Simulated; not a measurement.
# ScSe, r2SCAN: a self-consistent calculation at fixed positions

Program: an electronic-structure code (development build), plane waves with its own PAW datasets. The cell is a known structure type with other elements put in, then strained and with its atoms displaced. It was generated, and needn't be a real material.

## Input

Lengths are in Å, energies in eV and positions fractional. Keys for the starting density, mixing and convergence are left out.

```yaml
crystal:
  lattice:
    - [-0.078171, 2.697851, 2.652144]
    - [2.679605, -0.070314, 2.644287]
    - [2.639374, 2.649763, -0.030083]
  atoms:
    - { symbol: Sc, position: [0.514438, 0.460985, 0.445766] }
    - { symbol: Se, position: [0.011346, 0.035587, 0.980779] }
kpoints:
  mp_grid: { grid: [6, 6, 6], shift: [0.5, 0.0, 0.5] }
magnetization:
  spin_polarized: false
scf:
  occupations: { method: cold, width: 0.2107 }
  lower_state_search: "off"
hamiltonian:
  pseudopotentials: { kind: paw }
  xc: r2scan
basis:
  ecutwfc: 500
```

## Result

- Free energy: -7621.8207 eV per cell, -3810.9103 eV per atom (its zero depends on the PAW datasets)
- Energy extrapolated to zero smearing: -7621.8185 eV per cell
- Valence electrons: 27
- k-points at the start of the run: 108
- Spin: not polarised

Electrons near each atom are the smooth valence density's integral over a sphere (radii in Å: Sc 1.40, Se 1.40). The spheres may overlap, only waves up to 11 Å⁻¹ are summed, and the values aren't ionic charges.

| Atom | Electrons |
|---|---|
| Sc 1 | 9.74 |
| Se 2 | 15.43 |

Long-wave Fourier components of the smooth valence density, as the integral over the cell of the density times exp(-iG·r), in electrons:

| h k l | d, Å | Re | Im |
|---|---|---|---|
| 1 0 0 | 3.157 | 4.72 | -0.20 |
| 0 1 0 | 3.144 | 4.62 | -4.15 |
| 0 0 1 | 3.084 | 4.97 | -0.84 |
| 1 1 1 | 3.038 | 5.24 | -5.02 |
| 1 0 1 | 2.707 | 15.8 | 1.94 |
| 0 1 1 | 2.696 | 14.9 | 2.16 |
| 1 1 0 | 2.663 | 15.2 | -2.03 |
| 1 -1 0 | 1.954 | 11.2 | -0.14 |
| 1 0 -1 | 1.909 | 10.7 | -2.99 |
| 0 1 -1 | 1.907 | 10.8 | -2.87 |
| 2 1 1 | 1.890 | 10.6 | -0.31 |
| 1 2 1 | 1.881 | 9.48 | -0.33 |
| 1 1 2 | 1.870 | 9.73 | 2.35 |
| 1 -1 1 | 1.651 | 3.02 | 1.73 |

This state isn't known to be the ground state.
